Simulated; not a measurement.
# KSmS2, a composed functional: a self-consistent calculation at fixed positions

Program: an electronic-structure code (development build), plane waves with its own PAW datasets. The cell is strained, with displaced atoms. It was generated, and needn't be a real material.

## Input

Lengths are in Å, energies in eV and positions fractional. Keys for the starting density, mixing and convergence are left out.

```yaml
crystal:
  lattice:
    - [1.938623, 3.503086, -0.035071]
    - [-2.001503, 3.53939, -0.048642]
    - [0.045008, -2.433135, 7.202802]
  atoms:
    - { symbol: K, position: [0.044886, 0.947911, 0.006526] }
    - { symbol: Sm, position: [0.541244, 0.506296, 0.485419] }
    - { symbol: S, position: [0.287996, 0.192023, 0.699352] }
    - { symbol: S, position: [0.769759, 0.789803, 0.309014] }
kpoints:
  mp_grid: { grid: [5, 5, 3], shift: [0.0, 0.0, 0.5] }
magnetization:
  spin_polarized: false
scf:
  occupations: { method: cold, width: 0.0142 }
hamiltonian:
  pseudopotentials: { kind: paw }
  xc: { exchange: r2scan, correlation: pbe }
basis:
  ecutwfc: 500
```

## Result

- Free energy: -11614.3619 eV per cell, -2903.5905 eV per atom (its zero depends on the PAW datasets)
- Energy extrapolated to zero smearing: -11614.3619 eV per cell
- Valence electrons: 37
- k-points at the start of the run: 38
- Spin: not polarised

Electrons near each atom are the smooth valence density's integral over a sphere (radii in Å: K 1.40, Sm 1.40, S 1.32). The spheres may overlap, only waves up to 11 Å⁻¹ are summed, and the values aren't ionic charges.

| Atom | Electrons |
|---|---|
| K 1 | 7.87 |
| Sm 2 | 13.77 |
| S 3 | 5.44 |
| S 4 | 5.55 |

Long-wave Fourier components of the smooth valence density, as its integral over the cell times exp(-iG·r), in electrons:

| h k l | d, Å | Re | Im |
|---|---|---|---|
| 0 0 1 | 7.173 | -9.66 | -1.46 |
| 0 0 2 | 3.587 | 10.2 | 1.66 |
| 1 1 -1 | 3.487 | -2.74 | 4.16 |
| 0 1 0 | 3.411 | -2.27 | 2.33 |
| 1 0 0 | 3.367 | -4.23 | 0.98 |
| 1 1 0 | 3.322 | 8.43 | -1.79 |
| 0 1 -1 | 3.315 | 8.16 | 0.21 |
| 1 0 -1 | 3.258 | 8.37 | -3.62 |
| 1 1 -2 | 2.978 | 17.5 | -3.68 |
| 0 1 1 | 2.890 | 17.0 | 1.94 |
| 1 0 1 | 2.874 | 17.5 | -3.91 |
| 0 1 -2 | 2.722 | -1.75 | 3.75 |
| 1 1 1 | 2.694 | -0.60 | 1.28 |
| 1 0 -2 | 2.681 | 0.40 | 2.03 |

This state isn't known to be the ground state.
